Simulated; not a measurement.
# As2O8Tb2, r2SCAN: a self-consistent calculation at fixed positions

Program: an electronic-structure code (development build), plane waves with its own PAW datasets. The cell is a slab in vacuum. It was generated, and needn't be a real material.

## Input

Lengths are in Å, energies in eV and positions fractional. Keys for the starting density, mixing and convergence are left out.

```yaml
crystal:
  lattice:
    - [5.846179, 0.0, 0.0]
    - [-1.683467, 5.611843, 0.0]
    - [0.0, 0.0, 20.64710912]
  atoms:
    - { symbol: As, position: [0.822244, 0.15113, 0.47911268] }
    - { symbol: As, position: [0.242783, 0.803954, 0.53206384] }
    - { symbol: O, position: [0.116648, 0.318191, 0.42906797] }
    - { symbol: O, position: [0.215499, 0.795452, 0.43692104] }
    - { symbol: O, position: [0.713525, 0.904567, 0.43549241] }
    - { symbol: O, position: [0.39745, 0.619194, 0.53011617] }
    - { symbol: O, position: [0.96287, 0.652349, 0.56720775] }
    - { symbol: O, position: [0.650885, 0.340193, 0.48061472] }
    - { symbol: O, position: [0.337282, 0.040843, 0.56341446] }
    - { symbol: O, position: [0.872659, 0.161838, 0.54832059] }
    - { symbol: Tb, position: [0.623247, 0.367668, 0.58832009] }
    - { symbol: Tb, position: [0.427234, 0.546777, 0.41167991] }
kpoints:
  mp_grid: { grid: [3, 3, 1], shift: [0.5, 0.0, 0.0] }
magnetization:
  spin_polarized: false
scf:
  occupations: { method: methfessel_paxton, width: 0.1078 }
hamiltonian:
  pseudopotentials: { kind: paw }
  xc: r2scan
efield:
  axis: 3
  dipole_correction: true
  amplitude: 0.283
basis:
  ecutwfc: 500
```

## Result

- Free energy: -34179.2281 eV per cell, -2848.2690 eV per atom (its zero depends on the PAW datasets)
- Energy extrapolated to zero smearing: -34179.2333 eV per cell
- Valence electrons: 116
- k-points at the start of the run: 5
- Spin: not polarised

Electrons near each atom are the smooth valence density's integral over a sphere (radii in Å: As 1.40, O 0.95, Tb 1.40). The spheres may overlap, only waves up to 11 Å⁻¹ are summed, and the values aren't ionic charges.

| Atom | Electrons |
|---|---|
| As 1 | 17.31 |
| As 2 | 17.19 |
| O 3 | 5.69 |
| O 4 | 5.58 |
| O 5 | 5.79 |
| O 6 | 5.91 |
| O 7 | 5.72 |
| O 8 | 5.84 |
| O 9 | 6.11 |
| O 10 | 6.17 |
| Tb 11 | 16.80 |
| Tb 12 | 17.00 |

Long-wave Fourier components of the smooth valence density, as its integral over the cell times exp(-iG·r), in electrons:

| h k l | d, Å | Re | Im |
|---|---|---|---|
| 0 0 1 | 20.647 | -106 | 0.60 |
| 0 0 2 | 10.324 | 79.4 | -1.38 |
| 0 0 3 | 6.882 | -43.9 | 2.42 |
| 0 1 0 | 5.612 | -11.9 | -4.29 |
| 1 0 0 | 5.600 | -15.9 | 0.58 |
| 0 1 1 | 5.415 | 13.2 | 5.62 |
| 0 1 -1 | 5.415 | 4.13 | 1.73 |
| 1 0 1 | 5.404 | 7.36 | 0.33 |
| 1 0 -1 | 5.404 | 18.5 | -1.58 |
| 0 0 4 | 5.162 | 9.29 | -3.65 |
| 0 1 2 | 4.931 | -6.95 | -5.31 |
| 0 1 -2 | 4.931 | 6.25 | 1.03 |
| 1 0 2 | 4.922 | 2.91 | -0.68 |
| 1 0 -2 | 4.922 | -13.4 | 2.29 |

This state isn't known to be the ground state.
